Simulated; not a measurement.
# SBeO4F, HSE06: a self-consistent calculation at fixed positions

Program: an electronic-structure code (development build), plane waves with its own PAW datasets. The cell is a crystal's, with a point defect. It was generated, and needn't be a real material.

## Input

Lengths are in Å, energies in eV and positions fractional. Keys for the starting density, mixing and convergence are left out.

```yaml
crystal:
  lattice:
    - [-0.072265, 4.750481, 0.022066]
    - [4.762712, -0.072265, 0.075267]
    - [2.287391, 2.322153, -3.380992]
  atoms:
    - { symbol: S, position: [0.985787, 0.018573, 0.035771] }
    - { symbol: Be, position: [0.776856, 0.230746, 0.472268] }
    - { symbol: O, position: [0.316169, 0.956346, 0.777854] }
    - { symbol: O, position: [0.982702, 0.052714, 0.302196] }
    - { symbol: O, position: [0.950315, 0.220383, 0.73633] }
    - { symbol: O, position: [0.713137, 0.576783, 0.299719] }
    - { symbol: F, position: [0.408048, 0.568199, 0.06376] }
kpoints:
  mp_grid: { grid: [3, 3, 3], shift: [0, 0, 0] }
magnetization:
  spin_polarized: false
scf:
  occupations: { method: fermi_dirac, width: 0.067 }
hamiltonian:
  pseudopotentials: { kind: paw }
  xc: hse06
basis:
  ecutwfc: 420
```

## Result

The hybrid ran on the mesh above. Its free energy and density were then corrected to a 5×5×5 mesh, by adding the change that a PBE run showed between the two meshes.

- Free energy: -4064.1337 eV per cell, -580.5905 eV per atom (its zero depends on the PAW datasets)
- Valence electrons: 39
- k-points at the start of the run: 14
- Spin: not polarised

Electrons near each atom are the smooth valence density's integral over a sphere (radii in Å: S 1.32, Be 1.31, O 0.95, F 0.96). The spheres may overlap, only waves up to 11 Å⁻¹ are summed, and the values aren't ionic charges.

| Atom | Electrons |
|---|---|
| S 1 | 9.81 |
| Be 2 | 4.08 |
| O 3 | 5.76 |
| O 4 | 6.25 |
| O 5 | 6.09 |
| O 6 | 5.67 |
| F 7 | 6.55 |

Long-wave Fourier components of the smooth valence density, as its integral over the cell times exp(-iG·r), in electrons:

| h k l | d, Å | Re | Im |
|---|---|---|---|
| 0 1 0 | 3.971 | 3.61 | -1.41 |
| 1 0 0 | 3.923 | 4.76 | 0.17 |
| 1 0 1 | 3.885 | 3.35 | -5.68 |
| 0 1 1 | 3.851 | 3.55 | 10.1 |
| 0 0 1 | 3.428 | 4.79 | -2.59 |
| 1 -1 0 | 3.414 | 9.09 | 5.00 |
| 1 1 1 | 3.311 | 9.36 | -2.39 |
| 1 -1 1 | 2.439 | 1.36 | -6.20 |
| 1 1 0 | 2.418 | 10.4 | -11.0 |
| 1 -1 -1 | 2.400 | 1.98 | 13.0 |
| 0 2 1 | 2.380 | -3.51 | -7.97 |
| 2 0 1 | 2.374 | -1.35 | 3.89 |
| 1 1 2 | 2.347 | 4.80 | 8.01 |
| 0 1 -1 | 2.087 | -5.52 | -2.84 |

This state isn't known to be the ground state.
